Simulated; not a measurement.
# Sb4S4I4, a composed functional: a self-consistent calculation at fixed positions

Program: an electronic-structure code (development build), plane waves with its own PAW datasets. The cell is a known structure type with other elements put in, then strained and with its atoms displaced. It was generated, and needn't be a real material.

## Input

Lengths are in Å, energies in eV and positions fractional. Keys for the starting density, mixing and convergence are left out.

```yaml
crystal:
  lattice:
    - [8.640951, -0.096676, -0.369463]
    - [-0.04587, 4.182545, 0.055056]
    - [-0.442269, 0.1389, 10.575952]
  atoms:
    - { symbol: Sb, position: [0.131119, 0.251339, 0.132965] }
    - { symbol: Sb, position: [0.38706, 0.752312, 0.636072] }
    - { symbol: Sb, position: [0.628723, 0.227779, 0.366051] }
    - { symbol: Sb, position: [0.881155, 0.752488, 0.874703] }
    - { symbol: S, position: [0.829782, 0.256429, 0.042263] }
    - { symbol: S, position: [0.67306, 0.738838, 0.559406] }
    - { symbol: S, position: [0.317535, 0.243209, 0.454617] }
    - { symbol: S, position: [0.157207, 0.745198, 0.94312] }
    - { symbol: I, position: [0.515591, 0.249766, 0.826107] }
    - { symbol: I, position: [0.996302, 0.769266, 0.323469] }
    - { symbol: I, position: [0.015791, 0.243311, 0.67147] }
    - { symbol: I, position: [0.483692, 0.763027, 0.170179] }
kpoints:
  mp_grid: { grid: [2, 4, 2], shift: [0.5, 0.0, 0.0] }
magnetization:
  spin_polarized: false
scf:
  occupations: { method: fermi_dirac, width: 0.0238 }
  lower_state_search: "off"
hamiltonian:
  pseudopotentials: { kind: paw }
  xc: { exchange: r2scan, correlation: pbesol }
basis:
  ecutwfc: 500
```

## Result

- Free energy: -59821.3767 eV per cell, -4985.1147 eV per atom (its zero depends on the PAW datasets)
- Energy extrapolated to zero smearing: -59821.3767 eV per cell
- Valence electrons: 152
- k-points at the start of the run: 8
- Spin: not polarised

Electrons near each atom are the smooth valence density's integral over a sphere (radii in Å: Sb 1.40, S 1.32, I 1.40). The spheres may overlap, only waves up to 11 Å⁻¹ are summed, and the values aren't ionic charges.

| Atom | Electrons |
|---|---|
| Sb 1 | 12.67 |
| Sb 2 | 12.72 |
| Sb 3 | 12.64 |
| Sb 4 | 12.80 |
| S 5 | 5.18 |
| S 6 | 5.13 |
| S 7 | 5.11 |
| S 8 | 5.24 |
| I 9 | 15.10 |
| I 10 | 15.05 |
| I 11 | 15.05 |
| I 12 | 15.07 |

Long-wave Fourier components of the smooth valence density, as its integral over the cell times exp(-iG·r), in electrons:

| h k l | d, Å | Re | Im |
|---|---|---|---|
| 0 0 1 | 10.545 | 1.12 | 0.62 |
| 1 0 0 | 8.617 | 0.47 | -0.96 |
| 1 0 -1 | 6.965 | 7.79 | 1.14 |
| 1 0 1 | 6.413 | 5.03 | -0.64 |
| 0 0 2 | 5.272 | -21.5 | -0.77 |
| 1 0 -2 | 4.676 | 27.5 | -0.70 |
| 1 0 2 | 4.338 | -24.3 | 3.48 |
| 2 0 0 | 4.308 | 43.2 | -2.48 |
| 0 1 0 | 4.181 | 4.49 | -0.04 |
| 2 0 -1 | 4.111 | 20.9 | -0.95 |
| 0 1 1 | 3.920 | 6.26 | -1.62 |
| 2 0 1 | 3.876 | -19.3 | 3.90 |
| 0 1 -1 | 3.854 | -9.33 | 3.64 |
| 1 -1 0 | 3.792 | -0.30 | 0.71 |

This state isn't known to be the ground state.
